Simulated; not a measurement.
# Li2MnO2, a composed functional: a self-consistent calculation at fixed positions

Program: an electronic-structure code (development build), plane waves with its own PAW datasets. The cell matches entry 1513959 of the Crystallography Open Database, at 0.994 times its volume per atom.

## Input

Lengths are in Å, energies in eV and positions fractional. Keys for the starting density, mixing and convergence are left out.

```yaml
crystal:
  lattice:
    - [3.18831602, 0.0, 0.0]
    - [-1.59415801, 2.7611615, 0.0]
    - [0.0, 0.0, 5.29190605]
  atoms:
    - { symbol: Li, position: [0.6667, 0.3333, 0.391] }
    - { symbol: Li, position: [0.3333, 0.6667, 0.609] }
    - { symbol: Mn, position: [0.0, 0.0, 0.0] }
    - { symbol: O, position: [0.3333, 0.6667, 0.249] }
    - { symbol: O, position: [0.6667, 0.3333, 0.751] }
kpoints:
  mp_grid: { grid: [6, 6, 4], shift: [0.0, 0.0, 0.5] }
magnetization:
  spin_polarized: false
scf:
  occupations: { method: fermi_dirac }
  lower_state_search: "off"
hamiltonian:
  pseudopotentials: { kind: paw }
  xc: { exchange: pbe, correlation: lyp }
basis:
  ecutwfc: 420
```

## Result

- Free energy: -5446.8499 eV per cell, -1089.3700 eV per atom (its zero depends on the PAW datasets)
- Energy extrapolated to zero smearing: -5446.7669 eV per cell
- Valence electrons: 33
- k-points at the start of the run: 42
- Spin: not polarised

Electrons near each atom are the smooth valence density's integral over a sphere (radii in Å: Li 1.40, Mn 1.40, O 0.95). The spheres may overlap, only waves up to 11 Å⁻¹ are summed, and the values aren't ionic charges.

| Atom | Electrons |
|---|---|
| Li 1 | 3.89 |
| Li 2 | 3.89 |
| Mn 3 | 14.20 |
| O 4 | 5.66 |
| O 5 | 5.66 |

Long-wave Fourier components of the smooth valence density, as its integral over the cell times exp(-iG·r), in electrons:

| h k l | d, Å | Re | Im |
|---|---|---|---|
| 0 0 1 | 5.292 | 9.35 | 0.00 |
| 1 -1 0 | 2.761 | 3.76 | 0.00 |
| 0 1 0 | 2.761 | 3.77 | 0.00 |
| 1 0 0 | 2.761 | 3.77 | 0.00 |
| 0 0 2 | 2.646 | 1.97 | 0.00 |
| 1 -1 1 | 2.448 | 15.2 | 0.00 |
| 1 -1 -1 | 2.448 | 5.61 | 0.00 |
| 0 1 1 | 2.448 | 15.2 | 0.00 |
| 0 1 -1 | 2.448 | 5.61 | 0.00 |
| 1 0 1 | 2.448 | 5.61 | 0.00 |
| 1 0 -1 | 2.448 | 15.2 | 0.00 |
| 1 -1 2 | 1.910 | 12.1 | 0.00 |
| 1 -1 -2 | 1.910 | 7.25 | 0.00 |
| 0 1 2 | 1.910 | 12.1 | 0.00 |

This state isn't known to be the ground state.
